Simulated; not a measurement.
# VTe, PBE +U: a self-consistent calculation at fixed positions

Program: an electronic-structure code (development build), plane waves with its own PAW datasets. The cell is a known structure type with other elements put in, at an estimated volume. It was generated, and needn't be a real material.

## Input

Lengths are in Å, energies in eV and positions fractional. Keys for the starting density, mixing and convergence are left out.

```yaml
crystal:
  lattice:
    - [0.0, 2.97532046, 2.97532046]
    - [2.97532046, 0.0, 2.97532046]
    - [2.97532046, 2.97532046, 0.0]
  atoms:
    - { symbol: V, position: [0.0, 0.0, 0.0], spin: 2.0 }
    - { symbol: Te, position: [0.5, 0.5, 0.5] }
kpoints:
  mp_grid: { grid: [5, 5, 5], shift: [0.0, 0.0, 0.0] }
magnetization:
  spin_polarized: true
scf:
  occupations: { method: gaussian, width: 0.0521 }
hamiltonian:
  pseudopotentials: { kind: paw }
  xc: pbe
  hubbard:
    sites: [{ species: V, l: d, u_eff: 6.61 }]
    projectors: all-electron-ortho-atomic
basis:
  ecutwfc: 420
```

## Result

- Free energy: -9890.1831 eV per cell, -4945.0915 eV per atom (its zero depends on the PAW datasets)
- Energy extrapolated to zero smearing: -9890.1831 eV per cell
- Valence electrons: 29
- k-points at the start of the run: 10
- Spin: collinear
- Total spin moment of the cell: about 3.0 μB

Electrons near each atom are the smooth valence density's integral over a sphere (radii in Å: V 1.40, Te 1.40). The spheres may overlap, only waves up to 11 Å⁻¹ are summed, and the values aren't ionic charges. The spin moments are the program's own, from other spheres that don't overlap.

| Atom | Electrons | Spin moment, μB |
|---|---|---|
| V 1 | 11.59 | 2.79 |
| Te 2 | 14.27 | -0.08 |

Eigenvalues of the Hubbard occupation matrices (spin up; spin down):

- V 1 3d: 0.14 0.14 1.00 1.00 1.00; 0.01 0.01 0.01 0.09 0.09

Long-wave Fourier components of the smooth valence density, as the integral over the cell of the density times exp(-iG·r), in electrons:

| h k l | d, Å | Re | Im |
|---|---|---|---|
| 0 1 0 | 3.436 | -1.53 | 0.00 |
| 1 0 0 | 3.436 | -1.53 | 0.00 |
| 1 1 1 | 3.436 | -1.53 | 0.00 |
| 0 0 1 | 3.436 | -1.53 | 0.00 |
| 0 1 1 | 2.975 | 17.5 | 0.00 |
| 1 0 1 | 2.975 | 17.5 | 0.00 |
| 1 1 0 | 2.975 | 17.5 | 0.00 |
| 1 1 2 | 2.104 | 12.5 | 0.00 |
| 1 2 1 | 2.104 | 12.5 | 0.00 |
| 1 -1 0 | 2.104 | 12.5 | 0.00 |
| 2 1 1 | 2.104 | 12.5 | 0.00 |
| 0 1 -1 | 2.104 | 12.5 | 0.00 |
| 1 0 -1 | 2.104 | 12.5 | 0.00 |
| 0 2 0 | 1.718 | 9.59 | 0.00 |

This state isn't known to be the ground state.
